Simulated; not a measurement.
# S8CuFeCr4, a composed functional: a self-consistent calculation at fixed positions

Program: an electronic-structure code (development build), plane waves with its own PAW datasets. The cell is strained, with displaced atoms. It was generated, and needn't be a real material.

## Input

Lengths are in Å, energies in eV and positions fractional. Keys for the starting density, mixing and convergence are left out.

```yaml
crystal:
  lattice:
    - [0.078673, 4.76344, 4.800224]
    - [4.760088, 0.035233, 4.843664]
    - [4.800528, 4.847321, -0.005208]
  atoms:
    - { symbol: S, position: [0.618517, 0.618691, 0.61228] }
    - { symbol: S, position: [0.15032, 0.616272, 0.617624] }
    - { symbol: S, position: [0.614285, 0.609003, 0.160818] }
    - { symbol: S, position: [0.614958, 0.147752, 0.623384] }
    - { symbol: S, position: [0.14123, 0.124798, 0.122961] }
    - { symbol: S, position: [0.605708, 0.136148, 0.134878] }
    - { symbol: S, position: [0.13455, 0.132246, 0.60408] }
    - { symbol: S, position: [0.127905, 0.60337, 0.128868] }
    - { symbol: Cu, position: [0.74477, 0.751915, 0.745534] }
    - { symbol: Fe, position: [0.0027, 0.002153, 0.992854] }
    - { symbol: Cr, position: [0.378664, 0.371728, 0.373315] }
    - { symbol: Cr, position: [0.876809, 0.37435, 0.377203] }
    - { symbol: Cr, position: [0.37696, 0.36922, 0.865007] }
    - { symbol: Cr, position: [0.379495, 0.87928, 0.374053] }
kpoints:
  mp_grid: { grid: [4, 3, 3], shift: [0.0, 0.5, 0.5] }
magnetization:
  spin_polarized: false
scf:
  occupations: { method: gaussian, width: 0.0169 }
  lower_state_search: "off"
hamiltonian:
  pseudopotentials: { kind: paw }
  xc: { exchange: r2scan, correlation: pbesol }
basis:
  ecutwfc: 500
```

## Result

- Free energy: -31945.9111 eV per cell, -2281.8508 eV per atom (its zero depends on the PAW datasets)
- Energy extrapolated to zero smearing: -31945.9095 eV per cell
- Valence electrons: 139
- k-points at the start of the run: 19
- Spin: not polarised

Electrons near each atom are the smooth valence density's integral over a sphere (radii in Å: S 1.32, Cu 1.40, Fe 1.40, Cr 1.40). The spheres may overlap, only waves up to 11 Å⁻¹ are summed, and the values aren't ionic charges.

| Atom | Electrons |
|---|---|
| S 1 | 5.65 |
| S 2 | 5.61 |
| S 3 | 5.61 |
| S 4 | 5.67 |
| S 5 | 5.62 |
| S 6 | 5.66 |
| S 7 | 5.67 |
| S 8 | 5.60 |
| Cu 9 | 19.00 |
| Fe 10 | 16.15 |
| Cr 11 | 13.79 |
| Cr 12 | 13.76 |
| Cr 13 | 13.80 |
| Cr 14 | 13.77 |

Long-wave Fourier components of the smooth valence density, as its integral over the cell times exp(-iG·r), in electrons:

| h k l | d, Å | Re | Im |
|---|---|---|---|
| 0 0 1 | 5.574 | -5.94 | -0.54 |
| 1 1 1 | 5.566 | -3.97 | 1.71 |
| 0 1 0 | 5.510 | -3.93 | -2.70 |
| 1 0 0 | 5.444 | -6.04 | -1.64 |
| 1 1 0 | 4.824 | -3.83 | -0.70 |
| 1 0 1 | 4.786 | -1.49 | -0.66 |
| 0 1 1 | 4.740 | -1.74 | 0.17 |
| 0 1 -1 | 3.415 | 27.7 | -1.10 |
| 1 1 2 | 3.411 | 27.7 | -0.98 |
| 1 2 1 | 3.395 | 27.6 | 1.52 |
| 2 1 1 | 3.381 | 27.5 | 2.11 |
| 1 0 -1 | 3.367 | 27.6 | -1.17 |
| 1 -1 0 | 3.326 | 27.4 | -0.66 |
| 1 0 2 | 2.912 | 26.3 | -25.8 |

This state isn't known to be the ground state.
